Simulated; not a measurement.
# Ta2O7K2Sr, PBE: a self-consistent calculation at fixed positions

Program: an electronic-structure code (development build), plane waves with its own PAW datasets. The cell matches entry 7221278 of the Crystallography Open Database, at 1.050 times its volume per atom.

## Input

Lengths are in Å, energies in eV and positions fractional. Keys for the starting density, mixing and convergence are left out.

```yaml
crystal:
  lattice:
    - [0.0, 4.050457, 0.0]
    - [4.050457, 0.0, 0.0]
    - [2.025229, 2.025229, -11.069197]
  atoms:
    - { symbol: Ta, position: [0.40372, 0.40372, 0.19256] }
    - { symbol: Ta, position: [0.59628, 0.59628, 0.80744] }
    - { symbol: O, position: [0.6798, 0.6798, 0.6404] }
    - { symbol: O, position: [0.3202, 0.3202, 0.3596] }
    - { symbol: O, position: [0.5, 0.5, 0.0] }
    - { symbol: O, position: [0.0862, 0.5862, 0.8276] }
    - { symbol: O, position: [0.5862, 0.0862, 0.8276] }
    - { symbol: O, position: [0.9138, 0.4138, 0.1724] }
    - { symbol: O, position: [0.4138, 0.9138, 0.1724] }
    - { symbol: K, position: [0.1934, 0.1934, 0.6132] }
    - { symbol: K, position: [0.8066, 0.8066, 0.3868] }
    - { symbol: Sr, position: [0.0, 0.0, 0.0] }
kpoints:
  mp_grid: { grid: [5, 5, 2], shift: [0.5, 0.5, 0.0] }
magnetization:
  spin_polarized: false
scf:
  occupations: { method: fermi_dirac }
  lower_state_search: "off"
hamiltonian:
  pseudopotentials: { kind: paw }
  xc: pbe
basis:
  ecutwfc: 420
```

## Result

- Free energy: -30471.9126 eV per cell, -2539.3261 eV per atom (its zero depends on the PAW datasets)
- Energy extrapolated to zero smearing: -30471.9126 eV per cell
- Valence electrons: 96
- k-points at the start of the run: 18
- Spin: not polarised

Electrons near each atom are the smooth valence density's integral over a sphere (radii in Å: Ta 1.40, O 0.95, K 1.40, Sr 1.40). The spheres may overlap, only waves up to 11 Å⁻¹ are summed, and the values aren't ionic charges.

| Atom | Electrons |
|---|---|
| Ta 1 | 11.79 |
| Ta 2 | 11.79 |
| O 3 | 5.72 |
| O 4 | 5.72 |
| O 5 | 5.72 |
| O 6 | 5.75 |
| O 7 | 5.75 |
| O 8 | 5.75 |
| O 9 | 5.75 |
| K 10 | 7.85 |
| K 11 | 7.85 |
| Sr 12 | 8.02 |

Long-wave Fourier components of the smooth valence density, as its integral over the cell times exp(-iG·r), in electrons:

| h k l | d, Å | Re | Im |
|---|---|---|---|
| 0 0 1 | 11.069 | 14.5 | 0.00 |
| 0 0 2 | 5.535 | -14.6 | 0.00 |
| 0 1 0 | 3.984 | -12.9 | 0.00 |
| 1 0 0 | 3.984 | -12.9 | 0.00 |
| 0 1 1 | 3.984 | -12.9 | 0.00 |
| 1 0 1 | 3.984 | -12.9 | 0.00 |
| 0 0 3 | 3.690 | -7.56 | 0.00 |
| 0 1 -1 | 3.551 | 3.79 | 0.00 |
| 1 0 -1 | 3.551 | 3.79 | 0.00 |
| 0 1 2 | 3.551 | 3.79 | 0.00 |
| 1 0 2 | 3.551 | 3.79 | 0.00 |
| 0 1 3 | 2.989 | 15.2 | 0.00 |
| 0 1 -2 | 2.989 | 15.2 | 0.00 |
| 1 0 3 | 2.989 | 15.2 | 0.00 |

This state isn't known to be the ground state.
